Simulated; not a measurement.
# Rh4Th2, a composed functional: a self-consistent calculation at fixed positions

Program: an electronic-structure code (development build), plane waves with its own PAW datasets. The cell is a known structure type with other elements put in, at an estimated volume. It was generated, and needn't be a real material.

## Input

Lengths are in Å, energies in eV and positions fractional. Keys for the starting density, mixing and convergence are left out.

```yaml
crystal:
  lattice:
    - [0.0, 3.841832, 3.841832]
    - [3.841832, 0.0, 3.841832]
    - [3.841832, 3.841832, 0.0]
  atoms:
    - { symbol: Rh, position: [0.625, 0.625, 0.625] }
    - { symbol: Rh, position: [0.125, 0.625, 0.625] }
    - { symbol: Rh, position: [0.625, 0.625, 0.125] }
    - { symbol: Rh, position: [0.625, 0.125, 0.625] }
    - { symbol: Th, position: [0.0, 0.0, 0.0] }
    - { symbol: Th, position: [0.25, 0.25, 0.25] }
kpoints:
  mp_grid: { grid: [2, 2, 2], shift: [0, 0, 0] }
magnetization:
  spin_polarized: false
scf:
  occupations: { method: fermi_dirac }
hamiltonian:
  pseudopotentials: { kind: paw }
  xc:
    exchange: pbe
    correlation: pbe
    exx: [{ coeff: 0.384, omega: 1.077 }, { coeff: 0.092 }]
basis:
  ecutwfc: 420
```

## Result

The hybrid ran on the mesh above. Its free energy and density were then corrected to a 4×4×4 mesh, by adding the change that a PBE run showed between the two meshes.

- Free energy: -52099.0953 eV per cell, -8683.1826 eV per atom (its zero depends on the PAW datasets)
- Valence electrons: 92
- k-points at the start of the run: 3
- Spin: not polarised

Electrons near each atom are the smooth valence density's integral over a sphere (radii in Å: Rh 1.40, Th 1.40). The spheres may overlap, only waves up to 11 Å⁻¹ are summed, and the values aren't ionic charges.

| Atom | Electrons |
|---|---|
| Rh 1 | 16.40 |
| Rh 2 | 16.40 |
| Rh 3 | 16.40 |
| Rh 4 | 16.40 |
| Th 5 | 8.60 |
| Th 6 | 8.60 |

Long-wave Fourier components of the smooth valence density, as the integral over the cell of the density times exp(-iG·r), in electrons:

| h k l | d, Å | Re | Im |
|---|---|---|---|
| 0 1 0 | 4.436 | -12.5 | 12.5 |
| 1 0 0 | 4.436 | -12.5 | 12.5 |
| 1 1 1 | 4.436 | -12.5 | -12.5 |
| 0 0 1 | 4.436 | -12.5 | 12.5 |
| 1 -1 0 | 2.717 | 5.87 | 0.00 |
| 0 1 -1 | 2.717 | 5.87 | 0.00 |
| 1 0 -1 | 2.717 | 5.87 | 0.00 |
| 1 2 1 | 2.717 | 5.87 | 0.00 |
| 2 1 1 | 2.717 | 5.87 | 0.00 |
| 1 1 2 | 2.717 | 5.87 | 0.00 |
| 0 2 1 | 2.317 | 13.5 | 13.5 |
| 2 0 1 | 2.317 | 13.5 | 13.5 |
| 1 1 -1 | 2.317 | 13.5 | -13.5 |
| 1 2 0 | 2.317 | 13.5 | 13.5 |

This state isn't known to be the ground state.
